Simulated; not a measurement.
# Ti2Bi, r2SCAN: a self-consistent calculation at fixed positions

Program: an electronic-structure code (development build), plane waves with its own PAW datasets. The cell is a crystal's, with a point defect. It was generated, and needn't be a real material.

## Input

Lengths are in Å, energies in eV and positions fractional. Keys for the starting density, mixing and convergence are left out.

```yaml
crystal:
  lattice:
    - [3.515579, -0.009232, -3.561053]
    - [0.045482, 3.482779, 0.054715]
    - [3.511501, 0.100197, 3.556975]
  atoms:
    - { symbol: Ti, position: [0.98967, 0.534697, 0.477232] }
    - { symbol: Ti, position: [0.496466, 0.535984, 0.029954] }
    - { symbol: Bi, position: [0.484578, 0.95764, 0.470314] }
kpoints:
  mp_grid: { grid: [4, 5, 4], shift: [0.0, 0.5, 0.5] }
magnetization:
  spin_polarized: false
scf:
  occupations: { method: fermi_dirac }
  lower_state_search: "off"
hamiltonian:
  pseudopotentials: { kind: paw }
  xc: r2scan
basis:
  ecutwfc: 500
```

## Result

- Free energy: -17417.3631 eV per cell, -5805.7877 eV per atom (its zero depends on the PAW datasets)
- Energy extrapolated to zero smearing: -17417.2999 eV per cell
- Valence electrons: 39
- k-points at the start of the run: 40
- Spin: not polarised

Electrons near each atom are the smooth valence density's integral over a sphere (radii in Å: Ti 1.40, Bi 1.40). The spheres may overlap, only waves up to 11 Å⁻¹ are summed, and the values aren't ionic charges.

| Atom | Electrons |
|---|---|
| Ti 1 | 10.49 |
| Ti 2 | 10.55 |
| Bi 3 | 13.06 |

Long-wave Fourier components of the smooth valence density, as the integral over the cell of the density times exp(-iG·r), in electrons:

| h k l | d, Å | Re | Im |
|---|---|---|---|
| 1 0 0 | 5.004 | -11.5 | -0.70 |
| 0 0 1 | 4.995 | -11.4 | -5.42 |
| 1 0 -1 | 3.558 | -6.70 | -1.95 |
| 1 0 1 | 3.513 | -6.90 | 2.32 |
| 0 1 0 | 3.481 | -6.86 | 6.01 |
| 0 1 1 | 2.911 | -6.28 | -0.93 |
| 1 -1 0 | 2.862 | -7.30 | 1.05 |
| 1 1 0 | 2.853 | -7.01 | -3.03 |
| 0 1 -1 | 2.803 | -7.71 | -2.90 |
| 1 -1 -1 | 2.528 | 17.8 | 1.31 |
| 1 1 1 | 2.505 | 17.3 | 0.84 |
| 2 0 0 | 2.502 | 18.4 | 2.27 |
| 0 0 2 | 2.497 | 17.4 | 1.76 |
| 1 1 -1 | 2.450 | 17.9 | -0.80 |

This state isn't known to be the ground state.
